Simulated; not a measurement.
# Si2Mn2Ho, a composed functional: a self-consistent calculation at fixed positions

Program: an electronic-structure code (development build), plane waves with its own PAW datasets. The cell is a known structure type with other elements put in, at an estimated volume. It was generated, and needn't be a real material.

## Input

Lengths are in Å, energies in eV and positions fractional. Keys for the starting density, mixing and convergence are left out.

```yaml
crystal:
  lattice:
    - [0.0, 3.95944253, 0.0]
    - [3.95944253, 0.0, 0.0]
    - [1.97972177, 1.97972177, -4.96739379]
  atoms:
    - { symbol: Si, position: [0.38, 0.38, 0.24] }
    - { symbol: Si, position: [0.62, 0.62, 0.76] }
    - { symbol: Mn, position: [0.75, 0.25, 0.5], spin: 4.5 }
    - { symbol: Mn, position: [0.25, 0.75, 0.5], spin: 4.5 }
    - { symbol: Ho, position: [0.0, 0.0, 0.0], spin: 4.0 }
kpoints:
  mp_grid: { grid: [3, 3, 2], shift: [0, 0, 0] }
magnetization:
  spin_polarized: true
scf:
  occupations: { method: fermi_dirac }
hamiltonian:
  pseudopotentials: { kind: paw }
  xc:
    exchange: pbe
    correlation: pbe
    exx: { coeff: 0.132, omega: 0.301 }
basis:
  ecutwfc: 420
```

## Result

The hybrid ran on the mesh above. Its free energy and density were then corrected to a 5×5×4 mesh, by adding the change that a PBE run showed between the two meshes.

- Free energy: -20390.3988 eV per cell, -4078.0798 eV per atom (its zero depends on the PAW datasets)
- Valence electrons: 59
- Spin: collinear
- Total spin moment of the cell: about 10.3 μB

Electrons near each atom are the smooth valence density's integral over a sphere (radii in Å: Si 1.40, Mn 1.40, Ho 1.40). The spheres may overlap, only waves up to 11 Å⁻¹ are summed, and the values aren't ionic charges. The spin moments are the program's own, from other spheres that don't overlap.

| Atom | Electrons | Spin moment, μB |
|---|---|---|
| Si 1 | 3.89 | -0.09 |
| Si 2 | 3.89 | -0.09 |
| Mn 3 | 14.79 | 3.11 |
| Mn 4 | 14.79 | 3.11 |
| Ho 5 | 18.82 | 4.03 |

Long-wave Fourier components of the smooth valence density, as its integral over the cell times exp(-iG·r), in electrons:

| h k l | d, Å | Re | Im |
|---|---|---|---|
| 0 0 1 | 4.967 | -8.27 | 0.00 |
| 0 1 0 | 3.678 | 12.6 | 0.00 |
| 0 1 1 | 3.678 | 12.6 | 0.00 |
| 1 0 0 | 3.678 | 12.6 | 0.00 |
| 1 0 1 | 3.678 | 12.6 | 0.00 |
| 1 1 1 | 2.800 | -5.36 | 0.00 |
| 1 -1 0 | 2.800 | -5.36 | 0.00 |
| 0 1 2 | 2.540 | 12.5 | 0.00 |
| 0 1 -1 | 2.540 | 12.5 | 0.00 |
| 1 0 2 | 2.540 | 12.5 | 0.00 |
| 1 0 -1 | 2.540 | 12.5 | 0.00 |
| 0 0 2 | 2.484 | 28.6 | 0.00 |
| 1 1 2 | 2.439 | 29.3 | 0.00 |
| 1 -1 1 | 2.439 | 29.3 | 0.00 |

This state isn't known to be the ground state. An open f shell has many self-consistent states, and a run often ends in a higher one.
